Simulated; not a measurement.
# Cr2Na2S4, r2SCAN +U: a self-consistent calculation at fixed positions

Program: an electronic-structure code (development build), plane waves with its own PAW datasets. The cell matches entry 1527169 of the Crystallography Open Database, at 0.993 times its volume per atom.

## Input

Lengths are in Å, energies in eV and positions fractional. Keys for the starting density, mixing and convergence are left out.

```yaml
crystal:
  lattice:
    - [6.85380605, 0.0, 0.0]
    - [5.94749745, 3.40616203, 0.0]
    - [11.89499489, 3.16502179, 6.03244673]
  atoms:
    - { symbol: Cr, position: [0.0, 0.0, 0.0] }
    - { symbol: Cr, position: [0.0, 0.0, 0.5] }
    - { symbol: Na, position: [0.5, 0.5, 0.25] }
    - { symbol: Na, position: [0.5, 0.5, 0.75] }
    - { symbol: S, position: [0.264, 0.264, 0.132] }
    - { symbol: S, position: [0.264, 0.264, 0.632] }
    - { symbol: S, position: [0.736, 0.736, 0.368] }
    - { symbol: S, position: [0.736, 0.736, 0.868] }
kpoints:
  mp_grid: { grid: [6, 6, 3], shift: [0.0, 0.0, 0.5] }
magnetization:
  spin_polarized: true
scf:
  occupations: { method: gaussian, width: 0.02 }
hamiltonian:
  pseudopotentials: { kind: paw }
  xc: r2scan
  hubbard:
    projectors: all-electron-ortho-atomic
    sites: [{ species: Cr, l: d, u_eff: 5.99 }]
basis:
  ecutwfc: 500
```

## Result

- Free energy: -13369.7367 eV per cell, -1671.2171 eV per atom (its zero depends on the PAW datasets)
- Energy extrapolated to zero smearing: -13369.7367 eV per cell
- Valence electrons: 70
- k-points at the start of the run: 34
- Spin: collinear
- Total spin moment of the cell: about 6.0 μB

Electrons near each atom are the smooth valence density's integral over a sphere (radii in Å: Cr 1.40, Na 1.40, S 1.32). The spheres may overlap, only waves up to 11 Å⁻¹ are summed, and the values aren't ionic charges. The spin moments are the program's own, from other spheres that don't overlap.

| Atom | Electrons | Spin moment, μB |
|---|---|---|
| Cr 1 | 13.22 | 3.25 |
| Cr 2 | 13.22 | 3.25 |
| Na 3 | 8.35 | -0.01 |
| Na 4 | 8.35 | -0.01 |
| S 5 | 5.48 | -0.25 |
| S 6 | 5.48 | -0.25 |
| S 7 | 5.48 | -0.25 |
| S 8 | 5.48 | -0.25 |

Long-wave Fourier components of the smooth valence density, as its integral over the cell times exp(-iG·r), in electrons:

| h k l | d, Å | Re | Im |
|---|---|---|---|
| 1 1 2 | 6.545 | 14.1 | 0.00 |
| 2 2 4 | 3.272 | 22.7 | 0.00 |
| 0 1 0 | 3.016 | 4.40 | 0.00 |
| 1 0 0 | 3.016 | 4.40 | 0.00 |
| 0 0 2 | 3.016 | 4.40 | 0.00 |
| 1 0 2 | 2.915 | 21.4 | 0.00 |
| 0 1 2 | 2.915 | 21.4 | 0.00 |
| 1 1 0 | 2.915 | 21.4 | 0.00 |
| 1 2 2 | 2.592 | 36.7 | 0.00 |
| 2 1 2 | 2.592 | 36.7 | 0.00 |
| 1 1 4 | 2.592 | 36.7 | 0.00 |
| 2 1 4 | 2.410 | 1.04 | 0.00 |
| 1 2 4 | 2.410 | 1.04 | 0.00 |
| 2 2 2 | 2.410 | 1.04 | 0.00 |

This state isn't known to be the ground state.
